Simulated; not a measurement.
# YRu2Ge2, PBE: a self-consistent calculation at fixed positions

Program: an electronic-structure code (development build), plane waves with its own PAW datasets. The cell matches entry 1538035 of the Crystallography Open Database, at 1.000 times its volume per atom.

## Input

Lengths are in Å, energies in eV and positions fractional. Keys for the starting density, mixing and convergence are left out.

```yaml
crystal:
  lattice:
    - [0.0, 4.225541, 0.0]
    - [4.225541, 0.0, 0.0]
    - [2.11277, 2.11277, -4.919129]
  atoms:
    - { symbol: "Y", position: [0.0, 0.0, 0.0] }
    - { symbol: Ru, position: [0.75, 0.25, 0.5] }
    - { symbol: Ru, position: [0.25, 0.75, 0.5] }
    - { symbol: Ge, position: [0.371, 0.371, 0.258] }
    - { symbol: Ge, position: [0.629, 0.629, 0.742] }
kpoints:
  mp_grid: { grid: [5, 5, 4], shift: [0.5, 0.5, 0.0] }
magnetization:
  spin_polarized: false
scf:
  occupations: { method: fermi_dirac }
  lower_state_search: "off"
hamiltonian:
  pseudopotentials: { kind: paw }
  xc: pbe
basis:
  ecutwfc: 420
```

## Result

- Free energy: -24199.2298 eV per cell, -4839.8460 eV per atom (its zero depends on the PAW datasets)
- Energy extrapolated to zero smearing: -24199.1862 eV per cell
- Valence electrons: 71
- k-points at the start of the run: 33
- Spin: not polarised

Electrons near each atom are the smooth valence density's integral over a sphere (radii in Å: Y 1.40, Ru 1.40, Ge 1.40). The spheres may overlap, only waves up to 11 Å⁻¹ are summed, and the values aren't ionic charges.

| Atom | Electrons |
|---|---|
| Y 1 | 8.78 |
| Ru 2 | 15.43 |
| Ru 3 | 15.43 |
| Ge 4 | 13.57 |
| Ge 5 | 13.57 |

Long-wave Fourier components of the smooth valence density, as its integral over the cell times exp(-iG·r), in electrons:

| h k l | d, Å | Re | Im |
|---|---|---|---|
| 0 0 1 | 4.919 | -19.6 | 0.00 |
| 0 1 1 | 3.883 | -8.41 | 0.00 |
| 0 1 0 | 3.883 | -8.41 | 0.00 |
| 1 0 0 | 3.883 | -8.41 | 0.00 |
| 1 0 1 | 3.883 | -8.41 | 0.00 |
| 1 1 1 | 2.988 | 5.18 | 0.00 |
| 1 -1 0 | 2.988 | 5.18 | 0.00 |
| 0 1 2 | 2.591 | 17.7 | 0.00 |
| 0 1 -1 | 2.591 | 17.7 | 0.00 |
| 1 0 2 | 2.591 | 17.7 | 0.00 |
| 1 0 -1 | 2.591 | 17.7 | 0.00 |
| 1 1 0 | 2.554 | 19.7 | 0.00 |
| 1 1 2 | 2.554 | 19.7 | 0.00 |
| 1 -1 1 | 2.554 | 19.7 | 0.00 |

This state isn't known to be the ground state.
